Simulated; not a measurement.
# NSi, LDA: a self-consistent calculation at fixed positions

Program: an electronic-structure code (development build), plane waves with its own PAW datasets. The cell is a known structure type with other elements put in, at an estimated volume, with no exact symmetry. It was generated, and needn't be a real material.

## Input

Lengths are in Å, energies in eV and positions fractional. Keys for the starting density, mixing and convergence are left out.

```yaml
crystal:
  lattice:
    - [-0.07138856, 2.09195379, 2.0584088]
    - [2.04905675, -0.02295577, 2.00997602]
    - [1.99782913, 1.99229339, 0.02827185]
  atoms:
    - { symbol: "N", position: [0.484062, 0.514263, 0.499254] }
    - { symbol: Si, position: [0.00753, 0.995761, 0.993142] }
kpoints:
  mp_grid: { grid: [7, 7, 8], shift: [0.0, 0.0, 0.0] }
magnetization:
  spin_polarized: false
scf:
  occupations: { method: fermi_dirac }
  lower_state_search: "off"
hamiltonian:
  pseudopotentials: { kind: paw }
  xc: lda
basis:
  ecutwfc: 420
```

## Result

- Free energy: -982.0087 eV per cell, -491.0043 eV per atom (its zero depends on the PAW datasets)
- Energy extrapolated to zero smearing: -981.9972 eV per cell
- Valence electrons: 9
- k-points at the start of the run: 197
- Spin: not polarised

Electrons near each atom are the smooth valence density's integral over a sphere (radii in Å: N 1.02, Si 1.40). The spheres may overlap, only waves up to 11 Å⁻¹ are summed, and the values aren't ionic charges.

| Atom | Electrons |
|---|---|
| N 1 | 5.08 |
| Si 2 | 4.32 |

Long-wave Fourier components of the smooth valence density, as its integral over the cell times exp(-iG·r), in electrons:

| h k l | d, Å | Re | Im |
|---|---|---|---|
| 1 0 0 | 2.444 | -2.27 | -0.30 |
| 0 1 0 | 2.368 | -2.25 | 0.25 |
| 1 1 1 | 2.334 | -2.26 | -0.03 |
| 0 0 1 | 2.291 | -2.24 | 0.00 |
| 0 1 1 | 2.056 | 2.32 | -0.19 |
| 1 0 1 | 2.050 | 2.29 | 0.24 |
| 1 1 0 | 2.019 | 2.23 | 0.02 |
| 1 -1 0 | 1.497 | 0.85 | 0.22 |
| 2 1 1 | 1.466 | 0.77 | 0.12 |
| 1 0 -1 | 1.447 | 0.72 | 0.10 |
| 1 2 1 | 1.435 | 0.69 | -0.07 |
| 0 1 -1 | 1.412 | 0.63 | -0.07 |
| 1 1 2 | 1.411 | 0.63 | 0.00 |
| 2 0 1 | 1.270 | -0.69 | -0.11 |

This state isn't known to be the ground state.
